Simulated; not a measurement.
# YNaS2, PBE: a self-consistent calculation at fixed positions

Program: an electronic-structure code (development build), plane waves with its own PAW datasets. The cell is strained, with displaced atoms. It was generated, and needn't be a real material.

## Input

Lengths are in Å, energies in eV and positions fractional. Keys for the starting density, mixing and convergence are left out.

```yaml
crystal:
  lattice:
    - [3.854388, 0.003679, -0.055454]
    - [-1.924007, 3.413245, -0.045112]
    - [-2.018859, 0.995884, 6.570067]
  atoms:
    - { symbol: "Y", position: [0.510615, 0.512514, 0.472882] }
    - { symbol: Na, position: [0.026961, 0.012582, 0.967743] }
    - { symbol: S, position: [0.265603, 0.781478, 0.713767] }
    - { symbol: S, position: [0.756836, 0.246781, 0.294493] }
kpoints:
  mp_grid: { grid: [6, 5, 3], shift: [0.5, 0.0, 0.0] }
magnetization:
  spin_polarized: false
scf:
  occupations: { method: fermi_dirac }
  lower_state_search: "off"
hamiltonian:
  pseudopotentials: { kind: paw }
  xc: pbe
basis:
  ecutwfc: 420
```

## Result

- Free energy: -7146.1063 eV per cell, -1786.5266 eV per atom (its zero depends on the PAW datasets)
- Energy extrapolated to zero smearing: -7146.1063 eV per cell
- Valence electrons: 32
- k-points at the start of the run: 45
- Spin: not polarised

Electrons near each atom are the smooth valence density's integral over a sphere (radii in Å: Y 1.40, Na 1.40, S 1.32). The spheres may overlap, only waves up to 11 Å⁻¹ are summed, and the values aren't ionic charges.

| Atom | Electrons |
|---|---|
| Y 1 | 9.06 |
| Na 2 | 8.28 |
| S 3 | 5.43 |
| S 4 | 5.57 |

Long-wave Fourier components of the smooth valence density, as its integral over the cell times exp(-iG·r), in electrons:

| h k l | d, Å | Re | Im |
|---|---|---|---|
| 0 0 1 | 6.560 | -3.48 | 0.26 |
| 0 1 0 | 3.387 | 1.72 | -0.16 |
| 1 -1 -1 | 3.308 | 1.99 | -1.04 |
| 1 0 0 | 3.284 | 0.86 | -0.75 |
| 0 0 2 | 3.280 | 6.36 | 4.98 |
| 1 0 -1 | 3.223 | 6.03 | -3.58 |
| 0 1 1 | 3.183 | 6.46 | 2.05 |
| 1 -1 0 | 3.171 | 6.43 | -0.67 |
| 0 1 -1 | 2.862 | 15.8 | -3.33 |
| 1 -1 -2 | 2.776 | 14.4 | -4.28 |
| 1 0 1 | 2.716 | 15.3 | 0.27 |
| 1 0 -2 | 2.614 | 3.27 | -1.69 |
| 1 -1 1 | 2.548 | 3.21 | -0.07 |
| 0 1 2 | 2.526 | 3.22 | 0.68 |

This state isn't known to be the ground state.
